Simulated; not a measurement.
# SbCoMn, r2SCAN: a self-consistent calculation at fixed positions

Program: an electronic-structure code (development build), plane waves with its own PAW datasets. The cell is a known structure type with other elements put in, at an estimated volume. It was generated, and needn't be a real material.

## Input

Lengths are in Å, energies in eV and positions fractional. Keys for the starting density, mixing and convergence are left out.

```yaml
crystal:
  lattice:
    - [0.0, 2.999974, 2.999974]
    - [2.999974, 0.0, 2.999974]
    - [2.999974, 2.999974, 0.0]
  atoms:
    - { symbol: Sb, position: [0.0, 0.0, 0.0] }
    - { symbol: Co, position: [0.5, 0.5, 0.5] }
    - { symbol: Mn, position: [0.25, 0.25, 0.25] }
kpoints:
  mp_grid: { grid: [5, 5, 5], shift: [0.0, 0.0, 0.0] }
magnetization:
  spin_polarized: false
scf:
  occupations: { method: fermi_dirac }
  lower_state_search: "off"
hamiltonian:
  pseudopotentials: { kind: paw }
  xc: r2scan
basis:
  ecutwfc: 500
```

## Result

- Free energy: -15532.4111 eV per cell, -5177.4704 eV per atom (its zero depends on the PAW datasets)
- Energy extrapolated to zero smearing: -15532.3046 eV per cell
- Valence electrons: 47
- k-points at the start of the run: 10
- Spin: not polarised

Electrons near each atom are the smooth valence density's integral over a sphere (radii in Å: Sb 1.40, Co 1.39, Mn 1.40). The spheres may overlap, only waves up to 11 Å⁻¹ are summed, and the values aren't ionic charges.

| Atom | Electrons |
|---|---|
| Sb 1 | 13.23 |
| Co 2 | 16.43 |
| Mn 3 | 14.76 |

Long-wave Fourier components of the smooth valence density, as its integral over the cell times exp(-iG·r), in electrons:

| h k l | d, Å | Re | Im |
|---|---|---|---|
| 1 1 1 | 3.464 | -3.56 | 11.3 |
| 0 1 0 | 3.464 | -3.56 | -11.3 |
| 1 0 0 | 3.464 | -3.56 | -11.3 |
| 0 0 1 | 3.464 | -3.56 | -11.3 |
| 0 1 1 | 3.000 | 11.0 | 0.00 |
| 1 0 1 | 3.000 | 11.0 | 0.00 |
| 1 1 0 | 3.000 | 11.0 | 0.00 |
| 1 1 2 | 2.121 | 24.2 | 0.00 |
| 1 2 1 | 2.121 | 24.2 | 0.00 |
| 1 -1 0 | 2.121 | 24.2 | 0.00 |
| 2 1 1 | 2.121 | 24.2 | 0.00 |
| 0 1 -1 | 2.121 | 24.2 | 0.00 |
| 1 0 -1 | 2.121 | 24.2 | 0.00 |
| 0 1 2 | 1.809 | -3.61 | 6.60 |

This state isn't known to be the ground state.
